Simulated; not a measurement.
# Sr4O12Cr4, PBE +U: a self-consistent calculation at fixed positions

Program: an electronic-structure code (development build), plane waves with its own PAW datasets. The cell is a known structure type with other elements put in, at an estimated volume. It was generated, and needn't be a real material.

## Input

Lengths are in Å, energies in eV and positions fractional. Keys for the starting density, mixing and convergence are left out.

```yaml
crystal:
  lattice:
    - [5.39076627, 5.39076627, 0.0]
    - [-5.39076627, 5.39076627, 0.0]
    - [2.69538313, 2.69538313, -3.8129568]
  atoms:
    - { symbol: Sr, position: [0.0, 0.75, 0.5] }
    - { symbol: Sr, position: [0.5, 0.25, 0.5] }
    - { symbol: Sr, position: [0.0, 0.25, 0.5] }
    - { symbol: Sr, position: [0.5, 0.75, 0.5] }
    - { symbol: O, position: [0.25, 0.0, 0.5] }
    - { symbol: O, position: [0.75, 0.5, 0.5] }
    - { symbol: O, position: [0.25, 0.5, 0.5] }
    - { symbol: O, position: [0.75, 0.0, 0.5] }
    - { symbol: Cr, position: [0.0, 0.0, 0.0], spin: 3.0 }
    - { symbol: Cr, position: [0.5, 0.5, 0.0], spin: 3.0 }
    - { symbol: Cr, position: [0.0, 0.5, 0.0], spin: 3.0 }
    - { symbol: Cr, position: [0.5, 0.0, 0.0], spin: 3.0 }
    - { symbol: O, position: [0.4951, 0.25, 0.0] }
    - { symbol: O, position: [0.9951, 0.75, 0.0] }
    - { symbol: O, position: [0.25, 0.9951, 0.0] }
    - { symbol: O, position: [0.75, 0.4951, 0.0] }
    - { symbol: O, position: [0.0049, 0.25, 0.0] }
    - { symbol: O, position: [0.5049, 0.75, 0.0] }
    - { symbol: O, position: [0.25, 0.5049, 0.0] }
    - { symbol: O, position: [0.75, 0.0049, 0.0] }
kpoints:
  mp_grid: { grid: [4, 3, 5], shift: [0.5, 0.0, 0.5] }
magnetization:
  spin_polarized: true
scf:
  occupations: { method: fermi_dirac, width: 0.0566 }
hamiltonian:
  pseudopotentials: { kind: paw }
  xc: pbe
  hubbard:
    projectors: all-electron-ortho-atomic
    sites: [{ species: Cr, l: d, u_eff: 5.54 }]
basis:
  ecutwfc: 420
```

## Result

- Free energy: -34495.8446 eV per cell, -1724.7922 eV per atom (its zero depends on the PAW datasets)
- Energy extrapolated to zero smearing: -34495.7575 eV per cell
- Valence electrons: 168
- k-points at the start of the run: 20
- Spin: collinear
- Total spin moment of the cell: about 8.0 μB

Electrons near each atom are the smooth valence density's integral over a sphere (radii in Å: Sr 1.40, O 0.95, Cr 1.40). The spheres may overlap, only waves up to 11 Å⁻¹ are summed, and the values aren't ionic charges. The spin moments are the program's own, from other spheres that don't overlap.

| Atom | Electrons | Spin moment, μB |
|---|---|---|
| Sr 1 | 8.11 | 0.00 |
| Sr 2 | 8.11 | 0.00 |
| Sr 3 | 8.11 | 0.00 |
| Sr 4 | 8.11 | 0.00 |
| O 5 | 5.74 | -0.17 |
| O 6 | 5.74 | -0.17 |
| O 7 | 5.74 | -0.17 |
| O 8 | 5.74 | -0.17 |
| Cr 9 | 14.71 | 2.07 |
| Cr 10 | 14.71 | 2.07 |
| Cr 11 | 14.71 | 2.07 |
| Cr 12 | 14.71 | 2.07 |
| O 13 | 5.74 | -0.17 |
| O 14 | 5.74 | -0.17 |
| O 15 | 5.74 | -0.17 |
| O 16 | 5.74 | -0.17 |
| O 17 | 5.74 | -0.17 |
| O 18 | 5.74 | -0.17 |
| O 19 | 5.74 | -0.17 |
| O 20 | 5.74 | -0.17 |

Long-wave Fourier components of the smooth valence density, as the integral over the cell of the density times exp(-iG·r), in electrons:

| h k l | d, Å | Re | Im |
|---|---|---|---|
| 0 0 1 | 3.813 | 38.5 | 0.00 |
| 0 2 0 | 3.812 | 38.4 | 0.00 |
| 2 0 1 | 3.812 | 38.4 | 0.00 |
| 2 0 0 | 2.696 | 33.6 | 0.00 |
| 0 2 1 | 2.696 | 33.6 | 0.00 |
| 0 2 -1 | 2.696 | 33.6 | 0.00 |
| 2 0 2 | 2.696 | 33.6 | 0.00 |
| 2 2 1 | 2.695 | 33.7 | 0.00 |
| 2 -2 1 | 2.695 | 33.7 | 0.00 |
| 3 1 1 | 2.299 | -1.78 | 0.00 |
| 3 -1 1 | 2.299 | 1.78 | 0.00 |
| 1 3 1 | 2.299 | 1.78 | 0.00 |
| 1 -3 1 | 2.299 | -1.78 | 0.00 |
| 3 1 2 | 2.299 | -1.78 | 0.00 |

This state isn't known to be the ground state.
